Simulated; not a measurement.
# Eu2H2I2, PBE: a self-consistent calculation at fixed positions

Program: an electronic-structure code (development build), plane waves with its own PAW datasets. The cell is a known structure type with other elements put in, at an estimated volume. It was generated, and needn't be a real material.

## Input

Lengths are in Å, energies in eV and positions fractional. Keys for the starting density, mixing and convergence are left out.

```yaml
crystal:
  lattice:
    - [4.241205, 0.0, 0.0]
    - [0.0, 4.241205, 0.0]
    - [0.0, 0.0, 9.314815]
  atoms:
    - { symbol: Eu, position: [0.0, 0.5, 0.16] }
    - { symbol: Eu, position: [0.5, 0.0, 0.84] }
    - { symbol: H, position: [0.0, 0.0, 0.0] }
    - { symbol: H, position: [0.5, 0.5, 0.0] }
    - { symbol: I, position: [0.0, 0.5, 0.675] }
    - { symbol: I, position: [0.5, 0.0, 0.325] }
kpoints:
  mp_grid: { grid: [4, 4, 2], shift: [0.0, 0.0, 0.5] }
magnetization:
  spin_polarized: false
scf:
  occupations: { method: gaussian, width: 0.257 }
  lower_state_search: "off"
hamiltonian:
  pseudopotentials: { kind: paw }
  xc: pbe
basis:
  ecutwfc: 420
```

## Result

- Free energy: -32583.1674 eV per cell, -5430.5279 eV per atom (its zero depends on the PAW datasets)
- Energy extrapolated to zero smearing: -32582.2105 eV per cell
- Valence electrons: 70
- k-points at the start of the run: 6
- Spin: not polarised

Electrons near each atom are the smooth valence density's integral over a sphere (radii in Å: Eu 1.40, H 0.66, I 1.40). The spheres may overlap, only waves up to 11 Å⁻¹ are summed, and the values aren't ionic charges.

| Atom | Electrons |
|---|---|
| Eu 1 | 14.70 |
| Eu 2 | 14.70 |
| H 3 | 0.62 |
| H 4 | 0.62 |
| I 5 | 15.12 |
| I 6 | 15.12 |

Long-wave Fourier components of the smooth valence density, as its integral over the cell times exp(-iG·r), in electrons:

| h k l | d, Å | Re | Im |
|---|---|---|---|
| 0 0 1 | 9.315 | 4.35 | 0.00 |
| 0 0 2 | 4.657 | -24.8 | 0.00 |
| 0 1 1 | 3.860 | 0.00 | -2.12 |
| 0 1 -1 | 3.860 | 0.00 | 2.12 |
| 1 0 1 | 3.860 | 0.00 | 2.12 |
| 1 0 -1 | 3.860 | 0.00 | -2.12 |
| 0 1 2 | 3.136 | 0.00 | 35.2 |
| 0 1 -2 | 3.136 | 0.00 | -35.2 |
| 1 0 2 | 3.136 | 0.00 | -35.2 |
| 1 0 -2 | 3.136 | 0.00 | 35.2 |
| 0 0 3 | 3.105 | 2.17 | 0.00 |
| 1 1 0 | 2.999 | -38.0 | 0.00 |
| 1 -1 0 | 2.999 | -38.0 | 0.00 |
| 1 1 1 | 2.855 | 0.28 | 0.00 |

This state isn't known to be the ground state.
